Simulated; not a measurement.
# Ge16W8, PBE: a self-consistent calculation at fixed positions

Program: an electronic-structure code (development build), plane waves with its own PAW datasets. The cell is strained, with displaced atoms. It was generated, and needn't be a real material.

## Input

Lengths are in Å, energies in eV and positions fractional. Keys for the starting density, mixing and convergence are left out.

```yaml
crystal:
  lattice:
    - [-1.686201, 1.711485, 4.098547]
    - [6.860692, -0.078855, 0.078925]
    - [1.528491, 11.862235, -4.114574]
  atoms:
    - { symbol: Ge, position: [0.093649, 0.150584, 0.418001] }
    - { symbol: Ge, position: [0.097419, 0.680123, 0.411483] }
    - { symbol: Ge, position: [0.330183, 0.156261, 0.660727] }
    - { symbol: Ge, position: [0.34517, 0.652909, 0.666384] }
    - { symbol: Ge, position: [0.575232, 0.176708, 0.920769] }
    - { symbol: Ge, position: [0.57601, 0.667755, 0.923143] }
    - { symbol: Ge, position: [0.854058, 0.176067, 0.159149] }
    - { symbol: Ge, position: [0.820902, 0.664438, 0.163418] }
    - { symbol: Ge, position: [0.154312, 0.329137, 0.829341] }
    - { symbol: Ge, position: [0.153555, 0.833468, 0.838956] }
    - { symbol: Ge, position: [0.404095, 0.334682, 0.082679] }
    - { symbol: Ge, position: [0.412813, 0.832912, 0.087278] }
    - { symbol: Ge, position: [0.681871, 0.345965, 0.336086] }
    - { symbol: Ge, position: [0.68577, 0.84963, 0.328387] }
    - { symbol: Ge, position: [0.93352, 0.358819, 0.583869] }
    - { symbol: Ge, position: [0.906538, 0.823404, 0.581323] }
    - { symbol: W, position: [0.982815, 0.987615, 0.008923] }
    - { symbol: W, position: [0.004188, 0.508608, 0.999396] }
    - { symbol: W, position: [0.247084, 0.009642, 0.254876] }
    - { symbol: W, position: [0.229858, 0.498652, 0.25456] }
    - { symbol: W, position: [0.524257, 0.998078, 0.498361] }
    - { symbol: W, position: [0.484693, 0.490901, 0.503472] }
    - { symbol: W, position: [0.738891, 0.002365, 0.752281] }
    - { symbol: W, position: [0.753613, 0.493579, 0.753066] }
kpoints:
  mp_grid: { grid: [4, 3, 2], shift: [0.0, 0.5, 0.0] }
magnetization:
  spin_polarized: false
scf:
  occupations: { method: fermi_dirac }
  lower_state_search: "off"
hamiltonian:
  pseudopotentials: { kind: paw }
  xc: pbe
basis:
  ecutwfc: 420
```

## Result

- Free energy: -151795.0389 eV per cell, -6324.7933 eV per atom (its zero depends on the PAW datasets)
- Energy extrapolated to zero smearing: -151794.9186 eV per cell
- Valence electrons: 336
- k-points at the start of the run: 14
- Spin: not polarised

Electrons near each atom are the smooth valence density's integral over a sphere (radii in Å: Ge 1.40, W 1.40). The spheres may overlap, only waves up to 11 Å⁻¹ are summed, and the values aren't ionic charges.

| Atom | Electrons |
|---|---|
| Ge 1 | 13.26 |
| Ge 2 | 13.22 |
| Ge 3 | 13.11 |
| Ge 4 | 13.20 |
| Ge 5 | 13.12 |
| Ge 6 | 13.18 |
| Ge 7 | 13.22 |
| Ge 8 | 13.18 |
| Ge 9 | 13.14 |
| Ge 10 | 13.13 |
| Ge 11 | 13.19 |
| Ge 12 | 13.19 |
| Ge 13 | 13.13 |
| Ge 14 | 13.17 |
| Ge 15 | 13.18 |
| Ge 16 | 13.15 |
| W 17 | 12.46 |
| W 18 | 12.46 |
| W 19 | 12.46 |
| W 20 | 12.39 |
| W 21 | 12.39 |
| W 22 | 12.44 |
| W 23 | 12.32 |
| W 24 | 12.40 |

Long-wave Fourier components of the smooth valence density, as its integral over the cell times exp(-iG·r), in electrons:

| h k l | d, Å | Re | Im |
|---|---|---|---|
| 0 0 1 | 12.557 | 0.64 | -1.93 |
| 0 1 0 | 6.384 | -1.58 | 1.06 |
| 0 0 2 | 6.279 | 2.91 | -1.39 |
| 0 1 1 | 5.986 | 0.64 | -2.72 |
| 0 1 -1 | 5.436 | -1.66 | 3.69 |
| 0 1 2 | 4.769 | 0.10 | 5.49 |
| 1 -1 0 | 4.459 | 2.34 | 1.10 |
| 1 0 0 | 4.445 | 4.17 | -0.46 |
| 1 0 1 | 4.265 | -0.19 | -1.43 |
| 1 -1 -1 | 4.239 | 0.01 | 1.83 |
| 0 1 -2 | 4.232 | 0.73 | -1.04 |
| 0 0 3 | 4.186 | 2.79 | -1.45 |
| 1 -1 1 | 4.166 | -0.15 | -1.23 |
| 1 0 -1 | 4.119 | -9.62 | 4.87 |

This state isn't known to be the ground state.
